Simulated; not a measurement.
# O2, a composed functional: a self-consistent calculation at fixed positions

Program: an electronic-structure code (development build), plane waves with its own PAW datasets. The system is an isolated atom, molecule or cluster in a periodic box.

## Input

Lengths are in Å, energies in eV and positions fractional. Keys for the starting density, mixing and convergence are left out.

```yaml
crystal:
  lattice:
    - [11.138524, 0.0, 0.0]
    - [0.0, 10.802312, 0.0]
    - [0.0, 0.0, 11.639899]
  atoms:
    - { symbol: O, position: [0.275847, 0.286035, 0.450653] }
    - { symbol: O, position: [0.173307, 0.315194, 0.475798] }
kpoints:
  mp_grid: { grid: [1, 1, 1], shift: [0.0, 0.0, 0.0] }
magnetization:
  spin_polarized: false
scf:
  occupations: { method: fermi_dirac }
  lower_state_search: "off"
hamiltonian:
  pseudopotentials: { kind: paw }
  xc: { exchange: { rpw86: 0.24, rpbe: 0.76 }, correlation: vwn5 }
basis:
  ecutwfc: 420
```

## Result

- Free energy: -1150.7078 eV per cell, -575.3539 eV per atom (its zero depends on the PAW datasets)
- Energy extrapolated to zero smearing: -1150.5692 eV per cell
- Valence electrons: 12
- k-points at the start of the run: 1
- Spin: not polarised

Electrons near each atom are the smooth valence density's integral over a sphere (radii in Å: O 0.95). The spheres may overlap, only waves up to 11 Å⁻¹ are summed, and the values aren't ionic charges.

| Atom | Electrons |
|---|---|
| O 1 | 5.85 |
| O 2 | 5.85 |

Long-wave Fourier components of the smooth valence density, as its integral over the cell times exp(-iG·r), in electrons:

| h k l | d, Å | Re | Im |
|---|---|---|---|
| 0 0 1 | 11.640 | -11.4 | -2.67 |
| 1 0 0 | 11.139 | 1.76 | -10.9 |
| 0 1 0 | 10.802 | -3.63 | -11.0 |
| 1 0 1 | 8.047 | -4.21 | 10.2 |
| 1 0 -1 | 8.047 | 0.74 | 10.4 |
| 0 1 1 | 7.918 | 0.97 | 11.2 |
| 0 1 -1 | 7.918 | 5.93 | 9.69 |
| 1 1 0 | 7.755 | -10.9 | 1.74 |
| 1 -1 0 | 7.755 | 9.20 | 4.76 |
| 1 1 1 | 6.454 | 10.9 | 0.80 |
| 1 1 -1 | 6.454 | 9.74 | -3.99 |
| 1 -1 1 | 6.454 | -7.92 | -6.79 |
| 1 -1 -1 | 6.454 | -9.42 | -2.37 |
| 0 0 2 | 5.820 | 9.60 | 4.78 |

This state isn't known to be the ground state.
